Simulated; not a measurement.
# VSc, ωPBEh: a self-consistent calculation at fixed positions

Program: an electronic-structure code (development build), plane waves with its own PAW datasets. The cell is a crystal's, with a point defect. It was generated, and needn't be a real material.

## Input

Lengths are in Å, energies in eV and positions fractional. Keys for the starting density, mixing and convergence are left out.

```yaml
crystal:
  lattice:
    - [3.27655, -0.049555, 0.019644]
    - [-0.049555, 3.231832, 0.033287]
    - [0.019644, 0.033287, 3.381647]
  atoms:
    - { symbol: V, position: [0.563359, 0.539441, 0.476055] }
    - { symbol: Sc, position: [0.949817, 0.046328, 0.943308] }
kpoints:
  mp_grid: { grid: [4, 4, 4], shift: [0, 0, 0] }
magnetization:
  spin_polarized: false
scf:
  occupations: { method: cold, width: 0.0219 }
hamiltonian:
  pseudopotentials: { kind: paw }
  xc: wpbeh
basis:
  ecutwfc: 420
```

## Result

The hybrid ran on the mesh above. Its free energy and density were then corrected to a 6×6×5 mesh, by adding the change that a PBE run showed between the two meshes.

- Free energy: -5046.8918 eV per cell, -2523.4459 eV per atom (its zero depends on the PAW datasets)
- Valence electrons: 24
- k-points at the start of the run: 36
- Spin: not polarised

Electrons near each atom are the smooth valence density's integral over a sphere (radii in Å: V 1.40, Sc 1.40). The spheres may overlap, only waves up to 11 Å⁻¹ are summed, and the values aren't ionic charges.

| Atom | Electrons |
|---|---|
| V 1 | 12.09 |
| Sc 2 | 9.78 |

Long-wave Fourier components of the smooth valence density, as its integral over the cell times exp(-iG·r), in electrons:

| h k l | d, Å | Re | Im |
|---|---|---|---|
| 0 0 1 | 3.381 | -2.37 | 1.08 |
| 1 0 0 | 3.275 | -1.71 | 5.57 |
| 0 1 0 | 3.230 | -2.06 | 0.22 |
| 1 0 1 | 2.367 | 10.4 | 1.43 |
| 0 1 1 | 2.360 | 11.6 | -0.34 |
| 1 0 -1 | 2.338 | 10.6 | -3.66 |
| 1 -1 0 | 2.336 | 10.7 | 1.77 |
| 0 1 -1 | 2.312 | 9.89 | -5.46 |
| 1 1 0 | 2.265 | 9.88 | -3.76 |
| 1 -1 -1 | 1.927 | -1.43 | 2.53 |
| 1 -1 1 | 1.916 | -3.13 | 3.10 |
| 1 1 1 | 1.902 | -1.13 | 3.87 |
| 1 1 -1 | 1.863 | -0.18 | 2.51 |
| 0 0 2 | 1.690 | 6.69 | 3.41 |

This state isn't known to be the ground state.
